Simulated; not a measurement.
# ZrTe4Pd2Cs2, r2SCAN0: a self-consistent calculation at fixed positions

Program: an electronic-structure code (development build), plane waves with its own PAW datasets. The cell is a known structure type with other elements put in, then strained and with its atoms displaced. It was generated, and needn't be a real material.

## Input

Lengths are in Å, energies in eV and positions fractional. Keys for the starting density, mixing and convergence are left out.

```yaml
crystal:
  lattice:
    - [6.385557, -0.052898, 0.115408]
    - [3.254406, -7.680199, 0.23926]
    - [-0.115586, 0.156077, -6.269525]
  atoms:
    - { symbol: Zr, position: [0.996351, 0.018983, 0.973524] }
    - { symbol: Te, position: [0.161638, 0.1985, 0.231561] }
    - { symbol: Te, position: [0.88114, 0.790207, 0.237335] }
    - { symbol: Te, position: [0.343265, 0.806734, 0.735941] }
    - { symbol: Te, position: [0.659552, 0.216572, 0.762918] }
    - { symbol: Pd, position: [0.988685, 0.010545, 0.480128] }
    - { symbol: Pd, position: [0.501257, 0.011546, 0.982299] }
    - { symbol: Cs, position: [0.498482, 0.491762, 0.24948] }
    - { symbol: Cs, position: [0.002182, 0.495429, 0.742552] }
kpoints:
  mp_grid: { grid: [2, 1, 2], shift: [0, 0, 0] }
magnetization:
  spin_polarized: false
scf:
  occupations: { method: fermi_dirac }
hamiltonian:
  pseudopotentials: { kind: paw }
  xc: r2scan0
basis:
  ecutwfc: 500
```

## Result

The hybrid ran on the mesh above. Its free energy and density were then corrected to a 3×3×3 mesh, by adding the change that an r2SCAN run showed between the two meshes.

- Free energy: -57522.8865 eV per cell, -6391.4318 eV per atom (its zero depends on the PAW datasets)
- Valence electrons: 130
- k-points at the start of the run: 4
- Spin: not polarised

Electrons near each atom are the smooth valence density's integral over a sphere (radii in Å: Zr 1.40, Te 1.40, Pd 1.40, Cs 1.40). The spheres may overlap, only waves up to 11 Å⁻¹ are summed, and the values aren't ionic charges.

| Atom | Electrons |
|---|---|
| Zr 1 | 10.18 |
| Te 2 | 14.27 |
| Te 3 | 14.15 |
| Te 4 | 14.21 |
| Te 5 | 14.32 |
| Pd 6 | 17.32 |
| Pd 7 | 17.31 |
| Cs 8 | 6.69 |
| Cs 9 | 6.69 |

Long-wave Fourier components of the smooth valence density, as its integral over the cell times exp(-iG·r), in electrons:

| h k l | d, Å | Re | Im |
|---|---|---|---|
| 0 1 0 | 7.646 | 45.7 | -4.48 |
| 0 0 1 | 6.261 | 12.1 | 1.41 |
| 1 1 0 | 5.921 | 12.2 | 0.79 |
| 1 0 0 | 5.858 | 11.9 | -0.87 |
| 0 1 -1 | 4.963 | 8.56 | -4.80 |
| 0 1 1 | 4.734 | 10.1 | -2.48 |
| 1 1 -1 | 4.418 | -24.8 | -15.4 |
| 1 0 -1 | 4.309 | -17.3 | 20.7 |
| 1 0 1 | 4.247 | -21.3 | -19.8 |
| 1 1 1 | 4.195 | -18.5 | 18.4 |
| 1 2 0 | 4.012 | 6.37 | -2.61 |
| 1 -1 0 | 3.954 | 6.22 | -2.88 |
| 0 2 0 | 3.823 | 5.22 | -3.39 |
| 1 2 -1 | 3.475 | -24.9 | -43.9 |

This state isn't known to be the ground state.
